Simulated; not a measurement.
# Be2Ti6, r2SCAN: a self-consistent calculation at fixed positions

Program: an electronic-structure code (development build), plane waves with its own PAW datasets. The cell is a known structure type with other elements put in, at an estimated volume. It was generated, and needn't be a real material.

## Input

Lengths are in Å, energies in eV and positions fractional. Keys for the starting density, mixing and convergence are left out.

```yaml
crystal:
  lattice:
    - [5.460762, 0.0, 0.0]
    - [-2.730381, 4.729161, 0.0]
    - [0.0, 0.0, 4.407982]
  atoms:
    - { symbol: Be, position: [0.3333, 0.6667, 0.25] }
    - { symbol: Be, position: [0.6666, 0.3333, 0.75] }
    - { symbol: Ti, position: [0.833, 0.666, 0.25] }
    - { symbol: Ti, position: [0.167, 0.833, 0.75] }
    - { symbol: Ti, position: [0.334, 0.167, 0.25] }
    - { symbol: Ti, position: [0.167, 0.334, 0.75] }
    - { symbol: Ti, position: [0.833, 0.167, 0.25] }
    - { symbol: Ti, position: [0.666, 0.833, 0.75] }
kpoints:
  mp_grid: { grid: [4, 4, 4], shift: [0.0, 0.0, 0.5] }
magnetization:
  spin_polarized: false
scf:
  occupations: { method: fermi_dirac }
  lower_state_search: "off"
hamiltonian:
  pseudopotentials: { kind: paw }
  xc: r2scan
basis:
  ecutwfc: 500
```

## Result

- Free energy: -15212.7152 eV per cell, -1901.5894 eV per atom (its zero depends on the PAW datasets)
- Energy extrapolated to zero smearing: -15212.5622 eV per cell
- Valence electrons: 76
- k-points at the start of the run: 14
- Spin: not polarised

Electrons near each atom are the smooth valence density's integral over a sphere (radii in Å: Be 1.31, Ti 1.40). The spheres may overlap, only waves up to 11 Å⁻¹ are summed, and the values aren't ionic charges.

| Atom | Electrons |
|---|---|
| Be 1 | 2.00 |
| Be 2 | 2.00 |
| Ti 3 | 11.12 |
| Ti 4 | 11.12 |
| Ti 5 | 11.12 |
| Ti 6 | 11.12 |
| Ti 7 | 11.12 |
| Ti 8 | 11.12 |

Long-wave Fourier components of the smooth valence density, as its integral over the cell times exp(-iG·r), in electrons:

| h k l | d, Å | Re | Im |
|---|---|---|---|
| 0 1 0 | 4.729 | 8.16 | 0.00 |
| 1 0 0 | 4.729 | 8.16 | 0.00 |
| 1 -1 0 | 4.729 | 8.16 | 0.00 |
| 0 1 1 | 3.224 | -12.1 | 0.00 |
| 0 1 -1 | 3.224 | 12.1 | 0.00 |
| 1 0 1 | 3.224 | 12.1 | 0.00 |
| 1 0 -1 | 3.224 | -12.1 | 0.00 |
| 1 -1 1 | 3.224 | -12.1 | 0.00 |
| 1 -1 -1 | 3.224 | 12.1 | 0.00 |
| 1 1 0 | 2.730 | -12.4 | 0.00 |
| 1 -2 0 | 2.730 | -12.4 | 0.00 |
| 2 -1 0 | 2.730 | -12.4 | 0.00 |
| 0 2 0 | 2.365 | -17.8 | 0.00 |
| 2 0 0 | 2.365 | -17.8 | 0.00 |

This state isn't known to be the ground state.
